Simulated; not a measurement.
# In2Li2, a composed functional: a self-consistent calculation at fixed positions

Program: an electronic-structure code (development build), plane waves with its own PAW datasets. The cell is strained, with displaced atoms. It was generated, and needn't be a real material.

## Input

Lengths are in Å, energies in eV and positions fractional. Keys for the starting density, mixing and convergence are left out.

```yaml
crystal:
  lattice:
    - [-0.016158, 3.449209, 3.45011]
    - [3.464887, -0.010054, 3.444006]
    - [3.477508, 3.455726, -0.022675]
  atoms:
    - { symbol: In, position: [0.94389, 0.042575, 0.021192] }
    - { symbol: In, position: [0.277478, 0.219456, 0.225298] }
    - { symbol: Li, position: [0.555082, 0.46954, 0.422102] }
    - { symbol: Li, position: [0.724871, 0.751347, 0.789747] }
kpoints:
  mp_grid: { grid: [5, 5, 5], shift: [0.5, 0.0, 0.0] }
magnetization:
  spin_polarized: false
scf:
  occupations: { method: fermi_dirac }
  lower_state_search: "off"
hamiltonian:
  pseudopotentials: { kind: paw }
  xc: { exchange: slater, correlation: lda }
basis:
  ecutwfc: 420
```

## Result

- Free energy: -11318.5065 eV per cell, -2829.6266 eV per atom (its zero depends on the PAW datasets)
- Energy extrapolated to zero smearing: -11318.4862 eV per cell
- Valence electrons: 32
- k-points at the start of the run: 63
- Spin: not polarised

Electrons near each atom are the smooth valence density's integral over a sphere (radii in Å: In 1.40, Li 1.40). The spheres may overlap, only waves up to 11 Å⁻¹ are summed, and the values aren't ionic charges.

| Atom | Electrons |
|---|---|
| In 1 | 11.56 |
| In 2 | 11.55 |
| Li 3 | 2.60 |
| Li 4 | 2.57 |

Long-wave Fourier components of the smooth valence density, as its integral over the cell times exp(-iG·r), in electrons:

| h k l | d, Å | Re | Im |
|---|---|---|---|
| 0 0 1 | 4.017 | 9.41 | -9.46 |
| 1 0 0 | 4.007 | 4.87 | -3.16 |
| 0 1 0 | 3.998 | 8.72 | -9.93 |
| 1 1 1 | 3.982 | 5.51 | 5.94 |
| 0 1 1 | 3.479 | -0.56 | -4.43 |
| 1 1 0 | 3.458 | -0.03 | -0.06 |
| 1 0 1 | 3.458 | -0.21 | 2.48 |
| 1 0 -1 | 2.463 | 13.8 | 0.32 |
| 1 -1 0 | 2.454 | 13.7 | 0.80 |
| 1 1 2 | 2.451 | 14.4 | 1.52 |
| 0 1 -1 | 2.451 | 15.3 | -0.69 |
| 1 2 1 | 2.443 | 14.4 | 0.94 |
| 2 1 1 | 2.439 | 15.1 | 1.90 |
| 0 1 2 | 2.101 | 0.54 | -0.91 |

This state isn't known to be the ground state.
